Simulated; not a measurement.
# Be3Er, r2SCAN: a self-consistent calculation at fixed positions

Program: an electronic-structure code (development build), plane waves with its own PAW datasets. The cell is a crystal's, with a point defect. It was generated, and needn't be a real material.

## Input

Lengths are in Å, energies in eV and positions fractional. Keys for the starting density, mixing and convergence are left out.

```yaml
crystal:
  lattice:
    - [3.805403, -0.002672, -0.007461]
    - [-0.002672, 3.810817, -0.014989]
    - [-0.007461, -0.014989, 3.787819]
  atoms:
    - { symbol: Be, position: [0.999806, 0.007129, 0.014644] }
    - { symbol: Be, position: [0.974047, 0.498525, 0.51766] }
    - { symbol: Er, position: [0.49552, 0.999958, 0.496116] }
    - { symbol: Be, position: [0.517866, 0.519948, 0.993674] }
kpoints:
  mp_grid: { grid: [5, 5, 5], shift: [0.0, 0.5, 0.5] }
magnetization:
  spin_polarized: false
scf:
  occupations: { method: gaussian, width: 0.1472 }
  lower_state_search: standard
hamiltonian:
  pseudopotentials: { kind: paw }
  xc: r2scan
basis:
  ecutwfc: 500
```

## Result

- Free energy: -12374.0055 eV per cell, -3093.5014 eV per atom (its zero depends on the PAW datasets)
- Energy extrapolated to zero smearing: -12373.9202 eV per cell
- Valence electrons: 28
- k-points at the start of the run: 63
- Spin: not polarised

Electrons near each atom are the smooth valence density's integral over a sphere (radii in Å: Be 1.31, Er 1.40). The spheres may overlap, only waves up to 11 Å⁻¹ are summed, and the values aren't ionic charges.

| Atom | Electrons |
|---|---|
| Be 1 | 1.74 |
| Be 2 | 1.74 |
| Er 3 | 20.25 |
| Be 4 | 1.76 |

Long-wave Fourier components of the smooth valence density, as its integral over the cell times exp(-iG·r), in electrons:

| h k l | d, Å | Re | Im |
|---|---|---|---|
| 0 1 0 | 3.811 | 15.7 | 0.08 |
| 1 0 0 | 3.805 | -15.7 | -0.17 |
| 0 0 1 | 3.788 | -15.7 | -0.34 |
| 0 1 -1 | 2.697 | -13.0 | 0.47 |
| 1 -1 0 | 2.695 | -13.0 | -0.41 |
| 1 1 0 | 2.691 | -13.0 | -0.57 |
| 1 0 -1 | 2.690 | 13.0 | 0.04 |
| 1 0 1 | 2.679 | 13.0 | 0.64 |
| 0 1 1 | 2.676 | -13.0 | -0.38 |
| 1 1 -1 | 2.202 | 11.5 | 0.06 |
| 1 -1 1 | 2.199 | 11.4 | 0.62 |
| 1 -1 -1 | 2.193 | 11.4 | 0.08 |
| 1 1 1 | 2.185 | 11.4 | 0.59 |
| 0 2 0 | 1.905 | 9.60 | 0.02 |

This state isn't known to be the ground state.
